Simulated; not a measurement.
# Ni2B2Sc2, a composed functional: a self-consistent calculation at fixed positions

Program: an electronic-structure code (development build), plane waves with its own PAW datasets. The cell is a known structure type with other elements put in, then strained and with its atoms displaced. It was generated, and needn't be a real material.

## Input

Lengths are in Å, energies in eV and positions fractional. Keys for the starting density, mixing and convergence are left out.

```yaml
crystal:
  lattice:
    - [3.414195, 0.02488, 0.165483]
    - [1.655898, -6.970255, 0.021738]
    - [-0.157735, -0.028257, -3.285522]
  atoms:
    - { symbol: Ni, position: [0.273126, 0.416618, 0.703966] }
    - { symbol: Ni, position: [0.752099, 0.578935, 0.246331] }
    - { symbol: B, position: [0.506276, 0.091142, 0.748609] }
    - { symbol: B, position: [0.522287, 0.919832, 0.220004] }
    - { symbol: Sc, position: [0.04489, 0.78597, 0.699082] }
    - { symbol: Sc, position: [0.918851, 0.227191, 0.272853] }
kpoints:
  mp_grid: { grid: [5, 3, 6], shift: [0.5, 0.0, 0.5] }
magnetization:
  spin_polarized: false
scf:
  occupations: { method: fermi_dirac, width: 0.0551 }
  lower_state_search: "off"
hamiltonian:
  pseudopotentials: { kind: paw }
  xc: { exchange: { rpbe: 0.57, slater: 0.43 }, correlation: lda }
basis:
  ecutwfc: 420
```

## Result

- Free energy: -16237.6441 eV per cell, -2706.2740 eV per atom (its zero depends on the PAW datasets)
- Energy extrapolated to zero smearing: -16237.6224 eV per cell
- Valence electrons: 64
- k-points at the start of the run: 45
- Spin: not polarised

Electrons near each atom are the smooth valence density's integral over a sphere (radii in Å: Ni 1.38, B 1.15, Sc 1.40). The spheres may overlap, only waves up to 11 Å⁻¹ are summed, and the values aren't ionic charges.

| Atom | Electrons |
|---|---|
| Ni 1 | 17.77 |
| Ni 2 | 17.75 |
| B 3 | 2.75 |
| B 4 | 2.72 |
| Sc 5 | 9.81 |
| Sc 6 | 9.83 |

Long-wave Fourier components of the smooth valence density, as its integral over the cell times exp(-iG·r), in electrons:

| h k l | d, Å | Re | Im |
|---|---|---|---|
| 0 1 0 | 6.981 | -21.6 | -0.72 |
| 0 2 0 | 3.491 | 3.59 | 1.43 |
| 1 0 0 | 3.316 | 7.60 | 1.94 |
| 1 1 0 | 3.295 | -7.59 | 1.73 |
| 0 0 1 | 3.274 | -6.61 | -0.85 |
| 0 1 1 | 2.983 | 5.18 | 2.29 |
| 0 1 -1 | 2.946 | 0.32 | 0.08 |
| 1 -1 0 | 2.764 | 9.72 | -1.57 |
| 1 2 0 | 2.729 | 11.6 | -1.15 |
| 1 0 -1 | 2.452 | -29.6 | 5.46 |
| 1 1 -1 | 2.433 | 30.4 | -5.35 |
| 0 2 1 | 2.408 | -21.4 | -4.00 |
| 0 2 -1 | 2.369 | 22.5 | -3.10 |
| 0 3 0 | 2.327 | -6.18 | 0.63 |

This state isn't known to be the ground state.
